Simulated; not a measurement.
# Sb2Cu2La, a composed functional: a self-consistent calculation at fixed positions

Program: an electronic-structure code (development build), plane waves with its own PAW datasets. The cell is a known structure type with other elements put in, then strained and with its atoms displaced. It was generated, and needn't be a real material.

## Input

Lengths are in Å, energies in eV and positions fractional. Keys for the starting density, mixing and convergence are left out.

```yaml
crystal:
  lattice:
    - [2.102578, 3.764653, 0.013436]
    - [-2.211064, 3.827287, -0.010133]
    - [0.037851, 0.003063, 6.98137]
  atoms:
    - { symbol: Sb, position: [0.303975, 0.353484, 0.249155], spin: 0.0 }
    - { symbol: Sb, position: [0.651742, 0.702603, 0.730378], spin: 0.0 }
    - { symbol: Cu, position: [0.302601, 0.363535, 0.654848], spin: 1.0 }
    - { symbol: Cu, position: [0.65376, 0.658252, 0.365133], spin: 1.0 }
    - { symbol: La, position: [0.040581, 0.988751, 0.034019], spin: 0.0 }
kpoints:
  mp_grid: { grid: [3, 3, 2], shift: [0, 0, 0] }
magnetization:
  spin_polarized: true
scf:
  occupations: { method: fermi_dirac }
hamiltonian:
  pseudopotentials: { kind: paw }
  xc:
    exchange: hjs_pbesol
    correlation: pbesol
    exx: { coeff: 0.349, omega: 0.298 }
basis:
  ecutwfc: 420
```

## Result

The hybrid ran on the mesh above. Its free energy and density were then corrected to a 5×5×3 mesh, by adding the change that a PBEsol run showed between the two meshes.

- Free energy: -32291.9582 eV per cell, -6458.3916 eV per atom (its zero depends on the PAW datasets)
- Valence electrons: 79
- k-points at the start of the run: 10
- Spin: collinear, with every site's spin moment under 0.01 μB

Electrons near each atom are the smooth valence density's integral over a sphere (radii in Å: Sb 1.40, Cu 1.40, La 1.40). The spheres may overlap, only waves up to 11 Å⁻¹ are summed, and the values aren't ionic charges.

| Atom | Electrons |
|---|---|
| Sb 1 | 13.44 |
| Sb 2 | 13.33 |
| Cu 3 | 18.60 |
| Cu 4 | 18.65 |
| La 5 | 8.29 |

Long-wave Fourier components of the smooth valence density, as its integral over the cell times exp(-iG·r), in electrons:

| h k l | d, Å | Re | Im |
|---|---|---|---|
| 0 0 1 | 6.981 | -15.0 | -0.60 |
| 0 1 0 | 3.796 | -23.1 | 3.40 |
| 1 1 0 | 3.795 | -20.9 | -1.55 |
| 1 0 0 | 3.704 | -18.4 | -4.69 |
| 0 0 2 | 3.490 | -22.8 | -3.69 |
| 0 1 -1 | 3.348 | 13.7 | -2.89 |
| 1 1 1 | 3.336 | 7.24 | -1.41 |
| 1 1 -1 | 3.333 | 19.3 | 5.60 |
| 0 1 1 | 3.323 | 18.3 | -2.80 |
| 1 0 1 | 3.285 | 17.6 | -3.20 |
| 1 0 -1 | 3.258 | 8.99 | -1.52 |
| 0 1 -2 | 2.581 | 32.9 | 1.23 |
| 1 1 2 | 2.570 | 36.3 | -2.50 |
| 1 1 -2 | 2.568 | -7.12 | -4.99 |

This state isn't known to be the ground state.
